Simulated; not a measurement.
# PbOYb3, r2SCAN +U with spin-orbit coupling: a self-consistent calculation at fixed positions

Program: an electronic-structure code (development build), plane waves with its own PAW datasets. The cell is strained, with displaced atoms. It was generated, and needn't be a real material.

## Input

Lengths are in Å, energies in eV and positions fractional. Keys for the starting density, mixing and convergence are left out.

```yaml
crystal:
  lattice:
    - [4.758526, 0.064156, -0.017617]
    - [0.064156, 4.932483, -0.111607]
    - [-0.017617, -0.111607, 4.78302]
  atoms:
    - { symbol: Pb, position: [0.082402, 0.987619, 0.93131] }
    - { symbol: O, position: [0.465255, 0.592631, 0.540763] }
    - { symbol: Yb, position: [0.959606, 0.508898, 0.470248], spin: 1, spin_axis: [-0.00368, -0.02333, 0.99972] }
    - { symbol: Yb, position: [0.520883, 0.979545, 0.54606], spin: 1, spin_axis: [-0.00368, -0.02333, 0.99972] }
    - { symbol: Yb, position: [0.517615, 0.542161, 0.024151], spin: 1, spin_axis: [-0.00368, -0.02333, 0.99972] }
kpoints:
  mp_grid: { grid: [4, 4, 4], shift: [0.0, 0.0, 0.0] }
magnetization:
  noncollinear: true
  spin_orbit: true
scf:
  occupations: { method: fermi_dirac, width: 0.0145 }
hamiltonian:
  pseudopotentials: { kind: paw_fr }
  xc: r2scan
  hubbard:
    sites: [{ species: Yb, l: f, u_eff: 5.78 }]
    projectors: all-electron-ortho-atomic
basis:
  ecutwfc: 500
```

## Result

- Free energy: -53804.3460 eV per cell, -10760.8692 eV per atom (its zero depends on the PAW datasets)
- Energy extrapolated to zero smearing: -53804.3460 eV per cell
- Valence electrons: 92
- k-points at the start of the run: 64
- Spin: spinor wavefunctions, with every site's spin moment under 0.01 μB

Electrons near each atom are the smooth valence density's integral over a sphere (radii in Å: Pb 1.40, O 0.95, Yb 1.40). The spheres may overlap, only waves up to 11 Å⁻¹ are summed, and the values aren't ionic charges.

| Atom | Electrons |
|---|---|
| Pb 1 | 12.32 |
| O 2 | 5.80 |
| Yb 3 | 22.19 |
| Yb 4 | 22.58 |
| Yb 5 | 22.22 |

Eigenvalues of the Hubbard occupation matrices (spin and orbital together):

- Yb 3 4f: 0.99 0.99 0.99 0.99 1.00 1.00 1.00 1.00 1.00 1.00 1.00 1.00 1.00 1.00
- Yb 4 4f: 0.98 0.98 0.99 0.99 0.99 0.99 0.99 0.99 1.00 1.00 1.00 1.00 1.00 1.00
- Yb 5 4f: 0.99 0.99 0.99 0.99 0.99 0.99 1.00 1.00 1.00 1.00 1.00 1.00 1.00 1.00

Long-wave Fourier components of the smooth valence density, as its integral over the cell times exp(-iG·r), in electrons:

| h k l | d, Å | Re | Im |
|---|---|---|---|
| 0 1 0 | 4.927 | -13.3 | 13.0 |
| 0 0 1 | 4.779 | -14.6 | 4.88 |
| 1 0 0 | 4.757 | -16.4 | 3.43 |
| 0 1 -1 | 3.512 | -3.94 | -14.3 |
| 1 1 0 | 3.468 | -6.33 | -15.5 |
| 1 0 -1 | 3.383 | -8.54 | -3.81 |
| 1 -1 0 | 3.378 | -6.05 | 0.60 |
| 1 0 1 | 3.361 | -3.55 | -11.0 |
| 0 1 1 | 3.355 | -5.44 | 12.7 |
| 1 1 -1 | 2.858 | 47.3 | -3.79 |
| 1 -1 1 | 2.794 | 46.3 | -4.07 |
| 1 1 1 | 2.759 | 46.5 | -4.11 |
| 1 -1 -1 | 2.724 | 47.2 | -2.39 |
| 0 2 0 | 2.464 | 48.4 | -8.01 |

This state isn't known to be the ground state.
